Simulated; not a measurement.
# PdSr2O3, HSE06: a self-consistent calculation at fixed positions

Program: an electronic-structure code (development build), plane waves with its own PAW datasets. The cell matches entry 2242784 of the Crystallography Open Database, at 0.996 times its volume per atom.

## Input

Lengths are in Å, energies in eV and positions fractional. Keys for the starting density, mixing and convergence are left out.

```yaml
crystal:
  lattice:
    - [-1.76448075, 1.98814873, 6.41118305]
    - [1.76448075, -1.98814873, 6.41118305]
    - [1.76448075, 1.98814873, -6.41118305]
  atoms:
    - { symbol: Pd, position: [0.5, 0.0, 0.5], spin: 1.0 }
    - { symbol: Sr, position: [0.14752, 0.64752, 0.5] }
    - { symbol: Sr, position: [0.85248, 0.35248, 0.5] }
    - { symbol: O, position: [0.34021, 0.84021, 0.5] }
    - { symbol: O, position: [0.65979, 0.15979, 0.5] }
    - { symbol: O, position: [0.0, 0.0, 0.0] }
kpoints:
  mp_grid: { grid: [3, 3, 4], shift: [0, 0, 0] }
magnetization:
  spin_polarized: true
scf:
  occupations: { method: fermi_dirac }
hamiltonian:
  pseudopotentials: { kind: paw }
  xc: hse06
basis:
  ecutwfc: 420
```

## Result

The hybrid ran on the mesh above. Its free energy and density were then corrected to a 5×5×7 mesh, by adding the change that a PBE run showed between the two meshes.

- Free energy: -15775.6442 eV per cell, -2629.2740 eV per atom (its zero depends on the PAW datasets)
- Valence electrons: 56
- k-points at the start of the run: 19
- Spin: collinear, with every site's spin moment under 0.01 μB

Electrons near each atom are the smooth valence density's integral over a sphere (radii in Å: Pd 1.40, Sr 1.40, O 0.95). The spheres may overlap, only waves up to 11 Å⁻¹ are summed, and the values aren't ionic charges.

| Atom | Electrons |
|---|---|
| Pd 1 | 17.69 |
| Sr 2 | 8.10 |
| Sr 3 | 8.10 |
| O 4 | 5.67 |
| O 5 | 5.67 |
| O 6 | 5.77 |

Long-wave Fourier components of the smooth valence density, as its integral over the cell times exp(-iG·r), in electrons:

| h k l | d, Å | Re | Im |
|---|---|---|---|
| 1 1 -1 | 6.411 | 12.5 | 0.00 |
| 0 1 -1 | 3.798 | -6.79 | 0.00 |
| 1 0 0 | 3.798 | -6.79 | 0.00 |
| 1 0 -1 | 3.402 | 16.3 | 0.00 |
| 0 1 0 | 3.402 | 16.3 | 0.00 |
| 2 2 -2 | 3.206 | 2.24 | 0.00 |
| 1 2 -2 | 2.911 | -6.39 | 0.00 |
| 2 1 -1 | 2.911 | -6.39 | 0.00 |
| 2 1 -2 | 2.721 | 14.1 | 0.00 |
| 1 2 -1 | 2.721 | 14.1 | 0.00 |
| 0 0 1 | 2.639 | -22.3 | 0.00 |
| 1 -1 0 | 2.639 | -22.3 | 0.00 |
| 1 1 -2 | 2.441 | -0.41 | 0.00 |
| 1 1 0 | 2.441 | -0.41 | 0.00 |

This state isn't known to be the ground state.
